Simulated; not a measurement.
# Fe2Sn2Cu4S8, PBE: a self-consistent calculation at fixed positions

Program: an electronic-structure code (development build), plane waves with its own PAW datasets. The cell is a slab in vacuum. It was generated, and needn't be a real material.

## Input

Lengths are in Å, energies in eV and positions fractional. Keys for the starting density, mixing and convergence are left out.

```yaml
crystal:
  lattice:
    - [5.508503, 0.0, 0.0]
    - [2.650422, -6.082913, 0.0]
    - [0.0, 0.0, 26.06104448]
  atoms:
    - { symbol: Fe, position: [0.883513, 0.282824, 0.43908745] }
    - { symbol: Fe, position: [0.679858, 0.71668, 0.63361005] }
    - { symbol: Sn, position: [0.46554, 0.084985, 0.34323489] }
    - { symbol: Sn, position: [0.255019, 0.510667, 0.53474642] }
    - { symbol: Cu, position: [0.191447, 0.653505, 0.38915448] }
    - { symbol: Cu, position: [0.969256, 0.110731, 0.57990087] }
    - { symbol: Cu, position: [0.570358, 0.860521, 0.4856716] }
    - { symbol: Cu, position: [0.356613, 0.307209, 0.6738427] }
    - { symbol: S, position: [0.388354, 0.762011, 0.3261573] }
    - { symbol: S, position: [0.155614, 0.182009, 0.50909986] }
    - { symbol: S, position: [0.457564, 0.583563, 0.45446717] }
    - { symbol: S, position: [0.279927, 0.028164, 0.64985965] }
    - { symbol: S, position: [0.778078, 0.956568, 0.41620811] }
    - { symbol: S, position: [0.543357, 0.391264, 0.60973679] }
    - { symbol: S, position: [0.032562, 0.401771, 0.36081614] }
    - { symbol: S, position: [0.876282, 0.811777, 0.55858448] }
kpoints:
  mp_grid: { grid: [4, 3, 1], shift: [0.0, 0.5, 0.0] }
magnetization:
  spin_polarized: false
scf:
  occupations: { method: fermi_dirac, width: 0.0493 }
  lower_state_search: "off"
hamiltonian:
  pseudopotentials: { kind: paw }
  xc: pbe
efield:
  axis: 3
  dipole_correction: true
basis:
  ecutwfc: 420
```

## Result

- Free energy: -54723.6628 eV per cell, -3420.2289 eV per atom (its zero depends on the PAW datasets)
- Energy extrapolated to zero smearing: -54723.5729 eV per cell
- Valence electrons: 184
- k-points at the start of the run: 7
- Spin: not polarised

Electrons near each atom are the smooth valence density's integral over a sphere (radii in Å: Fe 1.40, Sn 1.40, Cu 1.40, S 1.32). The spheres may overlap, only waves up to 11 Å⁻¹ are summed, and the values aren't ionic charges.

| Atom | Electrons |
|---|---|
| Fe 1 | 15.36 |
| Fe 2 | 15.12 |
| Sn 3 | 12.24 |
| Sn 4 | 12.36 |
| Cu 5 | 18.78 |
| Cu 6 | 18.58 |
| Cu 7 | 18.46 |
| Cu 8 | 18.57 |
| S 9 | 5.27 |
| S 10 | 5.39 |
| S 11 | 5.42 |
| S 12 | 5.32 |
| S 13 | 5.30 |
| S 14 | 5.40 |
| S 15 | 5.23 |
| S 16 | 5.43 |

Long-wave Fourier components of the smooth valence density, as the integral over the cell of the density times exp(-iG·r), in electrons:

| h k l | d, Å | Re | Im |
|---|---|---|---|
| 0 0 1 | 26.061 | -142 | 5.94 |
| 0 0 2 | 13.030 | 50.1 | -4.47 |
| 0 0 3 | 8.687 | 23.6 | -3.70 |
| 0 0 4 | 6.515 | -38.3 | 10.3 |
| 0 1 0 | 6.083 | 2.93 | -2.91 |
| 0 1 1 | 5.924 | 11.1 | -3.36 |
| 0 1 -1 | 5.924 | -17.6 | 0.01 |
| 0 1 2 | 5.512 | -10.5 | 6.09 |
| 0 1 -2 | 5.512 | 18.9 | 12.6 |
| 0 0 5 | 5.212 | 10.0 | -8.10 |
| 1 0 0 | 5.050 | -11.9 | -14.7 |
| 1 1 0 | 4.986 | -12.2 | 2.79 |
| 0 1 3 | 4.983 | -2.19 | 2.95 |
| 0 1 -3 | 4.983 | -8.65 | -21.7 |

This state isn't known to be the ground state. Spin polarisation was switched off, and a magnetic state may lie much lower.
